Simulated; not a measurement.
# Hg4Cu2Hf2, a composed functional: a self-consistent calculation at fixed positions

Program: an electronic-structure code (development build), plane waves with its own PAW datasets. The cell is disordered. It was generated, and needn't be a real material.

## Input

Lengths are in Å, energies in eV and positions fractional. Keys for the starting density, mixing and convergence are left out.

```yaml
crystal:
  lattice:
    - [6.046279, 0.048468, -0.654862]
    - [-0.17241, 6.215428, -0.382519]
    - [-0.13547, 0.13837, 4.841093]
  atoms:
    - { symbol: Hg, position: [0.07452, 0.867251, 0.096327] }
    - { symbol: Hg, position: [0.875894, 0.22849, 0.884572] }
    - { symbol: Hg, position: [0.766376, 0.071338, 0.359845] }
    - { symbol: Hg, position: [0.323402, 0.266085, 0.006777] }
    - { symbol: Cu, position: [0.30899, 0.570872, 0.410132] }
    - { symbol: Cu, position: [0.352261, 0.076179, 0.506115] }
    - { symbol: Hf, position: [0.834826, 0.591746, 0.496501] }
    - { symbol: Hf, position: [0.522082, 0.758398, 0.950852] }
kpoints:
  mp_grid: { grid: [3, 3, 4], shift: [0.5, 0.0, 0.5] }
magnetization:
  spin_polarized: false
scf:
  occupations: { method: fermi_dirac, width: 0.0782 }
  lower_state_search: "off"
hamiltonian:
  pseudopotentials: { kind: paw }
  xc: { exchange: r2scan, correlation: pbesol }
basis:
  ecutwfc: 500
```

## Result

- Free energy: -100125.7208 eV per cell, -12515.7151 eV per atom (its zero depends on the PAW datasets)
- Energy extrapolated to zero smearing: -100125.6567 eV per cell
- Valence electrons: 170
- k-points at the start of the run: 18
- Spin: not polarised

Electrons near each atom are the smooth valence density's integral over a sphere (radii in Å: Hg 1.40, Cu 1.40, Hf 1.40). The spheres may overlap, only waves up to 11 Å⁻¹ are summed, and the values aren't ionic charges.

| Atom | Electrons |
|---|---|
| Hg 1 | 18.76 |
| Hg 2 | 18.77 |
| Hg 3 | 18.79 |
| Hg 4 | 18.66 |
| Cu 5 | 18.37 |
| Cu 6 | 18.33 |
| Hf 7 | 23.66 |
| Hf 8 | 23.67 |

Long-wave Fourier components of the smooth valence density, as its integral over the cell times exp(-iG·r), in electrons:

| h k l | d, Å | Re | Im |
|---|---|---|---|
| 0 1 0 | 6.225 | 9.92 | 5.59 |
| 1 0 0 | 6.025 | -5.98 | -1.36 |
| 0 0 1 | 4.798 | -0.60 | -14.1 |
| 1 -1 0 | 4.368 | 2.98 | 6.83 |
| 1 1 0 | 4.292 | -3.47 | -7.87 |
| 1 0 -1 | 4.029 | 4.88 | -4.86 |
| 0 1 -1 | 3.865 | 6.56 | 2.61 |
| 0 1 1 | 3.739 | 23.6 | -8.41 |
| 1 0 1 | 3.527 | -10.4 | -13.1 |
| 1 1 -1 | 3.409 | -8.90 | -1.32 |
| 1 -1 -1 | 3.357 | 18.9 | 26.0 |
| 1 -1 1 | 3.116 | 13.9 | 18.4 |
| 0 2 0 | 3.113 | -10.9 | -36.1 |
| 1 1 1 | 3.023 | 45.7 | -24.3 |

This state isn't known to be the ground state.
